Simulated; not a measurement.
# Ba2Hg2Ge2Se7, PBE: a self-consistent calculation at fixed positions

Program: an electronic-structure code (development build), plane waves with its own PAW datasets. The cell is a crystal's, with a point defect. It was generated, and needn't be a real material.

## Input

Lengths are in Å, energies in eV and positions fractional. Keys for the starting density, mixing and convergence are left out.

```yaml
crystal:
  lattice:
    - [-11.218602, -0.159741, -0.112623]
    - [-0.04485, -5.627582, 3.267125]
    - [0.11174, 5.606041, 3.231572]
  atoms:
    - { symbol: Ba, position: [6.1e-05, 0.991938, 0.006465] }
    - { symbol: Ba, position: [0.49767, 0.002576, 0.005245] }
    - { symbol: Hg, position: [0.750446, 0.598479, 0.259844] }
    - { symbol: Hg, position: [0.246018, 0.256793, 0.59496] }
    - { symbol: Ge, position: [0.754545, 0.276858, 0.708826] }
    - { symbol: Ge, position: [0.249009, 0.694941, 0.259693] }
    - { symbol: Se, position: [0.419424, 0.933504, 0.464121] }
    - { symbol: Se, position: [0.585389, 0.4654, 0.924729] }
    - { symbol: Se, position: [0.084811, 0.923483, 0.462643] }
    - { symbol: Se, position: [0.74827, 0.891061, 0.698201] }
    - { symbol: Se, position: [0.246852, 0.689967, 0.900793] }
    - { symbol: Se, position: [0.7535, 0.173825, 0.299265] }
    - { symbol: Se, position: [0.251495, 0.312832, 0.183175] }
kpoints:
  mp_grid: { grid: [2, 3, 3], shift: [0.5, 0.5, 0.0] }
magnetization:
  spin_polarized: false
scf:
  occupations: { method: fermi_dirac }
  lower_state_search: "off"
hamiltonian:
  pseudopotentials: { kind: paw }
  xc: pbe
basis:
  ecutwfc: 420
```

## Result

- Free energy: -86408.7645 eV per cell, -6646.8280 eV per atom (its zero depends on the PAW datasets)
- Energy extrapolated to zero smearing: -86408.7488 eV per cell
- Valence electrons: 200
- k-points at the start of the run: 9
- Spin: not polarised

Electrons near each atom are the smooth valence density's integral over a sphere (radii in Å: Ba 1.40, Hg 1.40, Ge 1.40, Se 1.40). The spheres may overlap, only waves up to 11 Å⁻¹ are summed, and the values aren't ionic charges.

| Atom | Electrons |
|---|---|
| Ba 1 | 7.33 |
| Ba 2 | 7.34 |
| Hg 3 | 18.57 |
| Hg 4 | 18.64 |
| Ge 5 | 12.96 |
| Ge 6 | 13.28 |
| Se 7 | 15.05 |
| Se 8 | 15.10 |
| Se 9 | 15.10 |
| Se 10 | 15.07 |
| Se 11 | 15.16 |
| Se 12 | 15.03 |
| Se 13 | 15.10 |

Long-wave Fourier components of the smooth valence density, as its integral over the cell times exp(-iG·r), in electrons:

| h k l | d, Å | Re | Im |
|---|---|---|---|
| 1 0 0 | 11.213 | -12.3 | -7.50 |
| 0 1 0 | 5.641 | 11.5 | -1.89 |
| 0 1 -1 | 5.615 | -39.9 | -1.33 |
| 0 0 1 | 5.607 | -11.8 | -13.1 |
| 2 0 0 | 5.607 | -80.7 | -12.8 |
| 1 0 -1 | 5.080 | -2.56 | 9.75 |
| 1 1 -1 | 5.079 | 31.6 | 6.26 |
| 1 -1 0 | 5.046 | 3.21 | -5.63 |
| 1 1 0 | 5.032 | 18.6 | 0.18 |
| 1 -1 1 | 4.965 | -8.93 | 10.1 |
| 1 0 1 | 4.953 | -18.9 | -0.74 |
| 2 0 -1 | 4.029 | 6.63 | -20.1 |
| 2 1 -1 | 4.025 | 5.15 | 10.2 |
| 2 -1 0 | 3.984 | 28.5 | -3.45 |

This state isn't known to be the ground state.
